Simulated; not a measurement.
# Zr4Ni2, PBE: a self-consistent calculation at fixed positions

Program: an electronic-structure code (development build), plane waves with its own PAW datasets. The cell is strained, with displaced atoms. It was generated, and needn't be a real material.

## Input

Lengths are in Å, energies in eV and positions fractional. Keys for the starting density, mixing and convergence are left out.

```yaml
crystal:
  lattice:
    - [-0.011315, 0.002256, 5.331486]
    - [3.269602, -3.2927, 2.657357]
    - [3.256772, 3.268556, -2.671341]
  atoms:
    - { symbol: Zr, position: [0.676294, 0.504071, 0.837413] }
    - { symbol: Zr, position: [0.156406, 0.171477, 0.493903] }
    - { symbol: Zr, position: [0.312979, 0.503916, 0.17541] }
    - { symbol: Zr, position: [0.838287, 0.825027, 0.495858] }
    - { symbol: Ni, position: [0.271148, 0.983692, 0.018474] }
    - { symbol: Ni, position: [0.757402, 0.997788, 0.00971] }
kpoints:
  mp_grid: { grid: [4, 4, 4], shift: [0.5, 0.0, 0.5] }
magnetization:
  spin_polarized: false
scf:
  occupations: { method: fermi_dirac }
  lower_state_search: "off"
hamiltonian:
  pseudopotentials: { kind: paw }
  xc: pbe
basis:
  ecutwfc: 420
```

## Result

- Free energy: -28416.7614 eV per cell, -4736.1269 eV per atom (its zero depends on the PAW datasets)
- Energy extrapolated to zero smearing: -28416.6506 eV per cell
- Valence electrons: 84
- k-points at the start of the run: 32
- Spin: not polarised

Electrons near each atom are the smooth valence density's integral over a sphere (radii in Å: Zr 1.40, Ni 1.38). The spheres may overlap, only waves up to 11 Å⁻¹ are summed, and the values aren't ionic charges.

| Atom | Electrons |
|---|---|
| Zr 1 | 10.06 |
| Zr 2 | 10.05 |
| Zr 3 | 10.07 |
| Zr 4 | 10.07 |
| Ni 5 | 17.81 |
| Ni 6 | 17.82 |

Long-wave Fourier components of the smooth valence density, as its integral over the cell times exp(-iG·r), in electrons:

| h k l | d, Å | Re | Im |
|---|---|---|---|
| 0 1 0 | 4.645 | 22.3 | 2.38 |
| 0 0 1 | 4.611 | 22.7 | -3.72 |
| 1 0 0 | 4.140 | 0.69 | 0.04 |
| 1 0 -1 | 4.138 | 0.39 | 0.84 |
| 1 1 -1 | 4.136 | -0.59 | -0.46 |
| 1 1 0 | 4.120 | -1.23 | -0.16 |
| 0 1 -1 | 3.282 | 15.7 | 4.20 |
| 0 1 1 | 3.263 | 15.9 | -0.71 |
| 2 1 -1 | 2.666 | -5.62 | 1.78 |
| 1 -1 0 | 2.578 | 11.5 | 0.61 |
| 1 -1 -1 | 2.573 | -16.7 | -0.22 |
| 1 2 -1 | 2.572 | 17.1 | 0.41 |
| 1 1 -2 | 2.564 | -12.9 | -0.46 |
| 1 2 0 | 2.564 | -12.4 | -0.28 |

This state isn't known to be the ground state.
